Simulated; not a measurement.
# La2Al2O6, a composed functional: a self-consistent calculation at fixed positions

Program: an electronic-structure code (development build), plane waves with its own PAW datasets. The cell is a slab in vacuum. It was generated, and needn't be a real material.

## Input

Lengths are in Å, energies in eV and positions fractional. Keys for the starting density, mixing and convergence are left out.

```yaml
crystal:
  lattice:
    - [5.621617, 0.0, 0.0]
    - [2.658806, 4.586933, 0.0]
    - [0.0, 0.0, 20.23576372]
  atoms:
    - { symbol: La, position: [0.36503, 0.352256, 0.4607261] }
    - { symbol: La, position: [0.026525, 0.948044, 0.566198] }
    - { symbol: Al, position: [0.049283, 0.991411, 0.42004839] }
    - { symbol: Al, position: [0.681495, 0.679774, 0.52109075] }
    - { symbol: O, position: [0.555301, 0.993505, 0.55421486] }
    - { symbol: O, position: [0.047473, 0.530152, 0.57995161] }
    - { symbol: O, position: [0.908783, 0.824307, 0.46333201] }
    - { symbol: O, position: [0.820512, 0.376689, 0.47415059] }
    - { symbol: O, position: [0.413605, 0.870973, 0.46587632] }
    - { symbol: O, position: [0.559463, 0.489539, 0.57332037] }
kpoints:
  mp_grid: { grid: [4, 4, 1], shift: [0.5, 0.0, 0.0] }
magnetization:
  spin_polarized: false
scf:
  occupations: { method: cold, width: 0.0224 }
  lower_state_search: "off"
hamiltonian:
  pseudopotentials: { kind: paw }
  xc: { exchange: { rpw86: 0.53, slater: 0.47 }, correlation: pbe }
efield:
  axis: 3
  dipole_correction: true
basis:
  ecutwfc: 420
```

## Result

- Free energy: -16758.6627 eV per cell, -1675.8663 eV per atom (its zero depends on the PAW datasets)
- Energy extrapolated to zero smearing: -16758.6629 eV per cell
- Valence electrons: 64
- k-points at the start of the run: 8
- Spin: not polarised

Electrons near each atom are the smooth valence density's integral over a sphere (radii in Å: La 1.40, Al 1.40, O 0.95). The spheres may overlap, only waves up to 11 Å⁻¹ are summed, and the values aren't ionic charges.

| Atom | Electrons |
|---|---|
| La 1 | 8.16 |
| La 2 | 8.29 |
| Al 3 | 2.97 |
| Al 4 | 5.62 |
| O 5 | 5.72 |
| O 6 | 5.54 |
| O 7 | 5.77 |
| O 8 | 5.71 |
| O 9 | 5.71 |
| O 10 | 5.55 |

Long-wave Fourier components of the smooth valence density, as its integral over the cell times exp(-iG·r), in electrons:

| h k l | d, Å | Re | Im |
|---|---|---|---|
| 0 0 1 | 20.236 | -59.3 | 4.72 |
| 0 0 2 | 10.118 | 46.7 | -7.75 |
| 0 0 3 | 6.745 | -29.8 | 7.81 |
| 0 0 4 | 5.059 | 12.7 | -4.54 |
| 1 0 0 | 4.864 | 0.23 | 1.88 |
| 1 0 1 | 4.729 | -0.75 | -0.96 |
| 1 0 -1 | 4.729 | 1.26 | -3.10 |
| 1 1 0 | 4.722 | 0.91 | 3.81 |
| 1 1 1 | 4.599 | -1.32 | -2.81 |
| 1 1 -1 | 4.599 | 0.21 | -3.82 |
| 0 1 0 | 4.587 | -0.07 | 4.01 |
| 0 1 1 | 4.473 | -1.42 | -4.91 |
| 0 1 -1 | 4.473 | 1.05 | -2.41 |
| 1 0 2 | 4.383 | 0.31 | 0.61 |

This state isn't known to be the ground state.
